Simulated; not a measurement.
# V2Zr2Si2, PBEsol: a self-consistent calculation at fixed positions

Program: an electronic-structure code (development build), plane waves with its own PAW datasets. The cell matches entry 9008332 of the Crystallography Open Database, at 1.048 times its volume per atom.

## Input

Lengths are in Å, energies in eV and positions fractional. Keys for the starting density, mixing and convergence are left out.

```yaml
crystal:
  lattice:
    - [3.752598, 0.0, 0.0]
    - [0.0, 3.752598, 0.0]
    - [0.0, 0.0, 7.324422]
  atoms:
    - { symbol: V, position: [0.0, 0.0, 0.0] }
    - { symbol: V, position: [0.5, 0.5, 0.0] }
    - { symbol: Zr, position: [0.5, 0.0, 0.64] }
    - { symbol: Zr, position: [0.0, 0.5, 0.36] }
    - { symbol: Si, position: [0.5, 0.0, 0.255] }
    - { symbol: Si, position: [0.0, 0.5, 0.745] }
kpoints:
  mp_grid: { grid: [5, 5, 3], shift: [0.5, 0.5, 0.0] }
magnetization:
  spin_polarized: false
scf:
  occupations: { method: fermi_dirac }
  lower_state_search: "off"
hamiltonian:
  pseudopotentials: { kind: paw }
  xc: pbesol
basis:
  ecutwfc: 420
```

## Result

- Free energy: -15275.3834 eV per cell, -2545.8972 eV per atom (its zero depends on the PAW datasets)
- Energy extrapolated to zero smearing: -15275.3212 eV per cell
- Valence electrons: 58
- k-points at the start of the run: 12
- Spin: not polarised

Electrons near each atom are the smooth valence density's integral over a sphere (radii in Å: V 1.40, Zr 1.40, Si 1.40). The spheres may overlap, only waves up to 11 Å⁻¹ are summed, and the values aren't ionic charges.

| Atom | Electrons |
|---|---|
| V 1 | 12.25 |
| V 2 | 12.25 |
| Zr 3 | 10.04 |
| Zr 4 | 10.04 |
| Si 5 | 3.62 |
| Si 6 | 3.62 |

Long-wave Fourier components of the smooth valence density, as its integral over the cell times exp(-iG·r), in electrons:

| h k l | d, Å | Re | Im |
|---|---|---|---|
| 0 0 1 | 7.324 | 10.3 | 0.00 |
| 0 0 2 | 3.662 | 12.8 | 0.00 |
| 0 1 1 | 3.340 | 0.00 | 7.37 |
| 0 1 -1 | 3.340 | 0.00 | -7.37 |
| 1 0 1 | 3.340 | 0.00 | -7.37 |
| 1 0 -1 | 3.340 | 0.00 | 7.37 |
| 1 1 0 | 2.654 | 3.58 | 0.00 |
| 1 -1 0 | 2.654 | 3.58 | 0.00 |
| 0 1 2 | 2.621 | 0.00 | -9.56 |
| 0 1 -2 | 2.621 | 0.00 | 9.56 |
| 1 0 2 | 2.621 | 0.00 | 9.56 |
| 1 0 -2 | 2.621 | 0.00 | -9.56 |
| 1 1 1 | 2.495 | 20.1 | 0.00 |
| 1 1 -1 | 2.495 | 20.1 | 0.00 |

This state isn't known to be the ground state.
